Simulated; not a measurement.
# TbRu, r2SCAN: a self-consistent calculation at fixed positions

Program: an electronic-structure code (development build), plane waves with its own PAW datasets. The cell is a known structure type with other elements put in, then strained and with its atoms displaced. It was generated, and needn't be a real material.

## Input

Lengths are in Å, energies in eV and positions fractional. Keys for the starting density, mixing and convergence are left out.

```yaml
crystal:
  lattice:
    - [3.515261, 0.097822, 0.070332]
    - [0.097822, 3.370662, 0.04266]
    - [0.070332, 0.04266, 3.396587]
  atoms:
    - { symbol: Tb, position: [0.497402, 0.519331, 0.507467] }
    - { symbol: Ru, position: [0.984796, 0.019169, 0.993359] }
kpoints:
  mp_grid: { grid: [5, 5, 5], shift: [0.0, 0.5, 0.5] }
magnetization:
  spin_polarized: false
scf:
  occupations: { method: gaussian, width: 0.0725 }
  lower_state_search: standard
hamiltonian:
  pseudopotentials: { kind: paw }
  xc: r2scan
basis:
  ecutwfc: 500
```

## Result

- Free energy: -15842.3655 eV per cell, -7921.1828 eV per atom (its zero depends on the PAW datasets)
- Energy extrapolated to zero smearing: -15842.3637 eV per cell
- Valence electrons: 35
- k-points at the start of the run: 63
- Spin: not polarised

Electrons near each atom are the smooth valence density's integral over a sphere (radii in Å: Tb 1.40, Ru 1.40). The spheres may overlap, only waves up to 11 Å⁻¹ are summed, and the values aren't ionic charges.

| Atom | Electrons |
|---|---|
| Tb 1 | 16.96 |
| Ru 2 | 15.10 |

Long-wave Fourier components of the smooth valence density, as its integral over the cell times exp(-iG·r), in electrons:

| h k l | d, Å | Re | Im |
|---|---|---|---|
| 1 0 0 | 3.509 | -1.95 | 0.85 |
| 0 0 1 | 3.394 | -1.87 | 1.05 |
| 0 1 0 | 3.366 | -1.86 | 0.24 |
| 1 1 0 | 2.500 | 17.8 | -1.23 |
| 1 0 1 | 2.489 | 17.7 | 0.79 |
| 0 1 1 | 2.418 | 17.0 | -2.20 |
| 1 0 -1 | 2.393 | 16.9 | 1.00 |
| 1 -1 0 | 2.364 | 16.4 | 2.87 |
| 0 1 -1 | 2.362 | 16.6 | -1.89 |
| 1 1 1 | 2.058 | -1.82 | 1.30 |
| 1 1 -1 | 1.970 | -1.90 | 0.06 |
| 1 -1 1 | 1.949 | -2.04 | 0.73 |
| 1 -1 -1 | 1.930 | -1.84 | -0.40 |
| 2 0 0 | 1.754 | 10.6 | 1.05 |

This state isn't known to be the ground state.
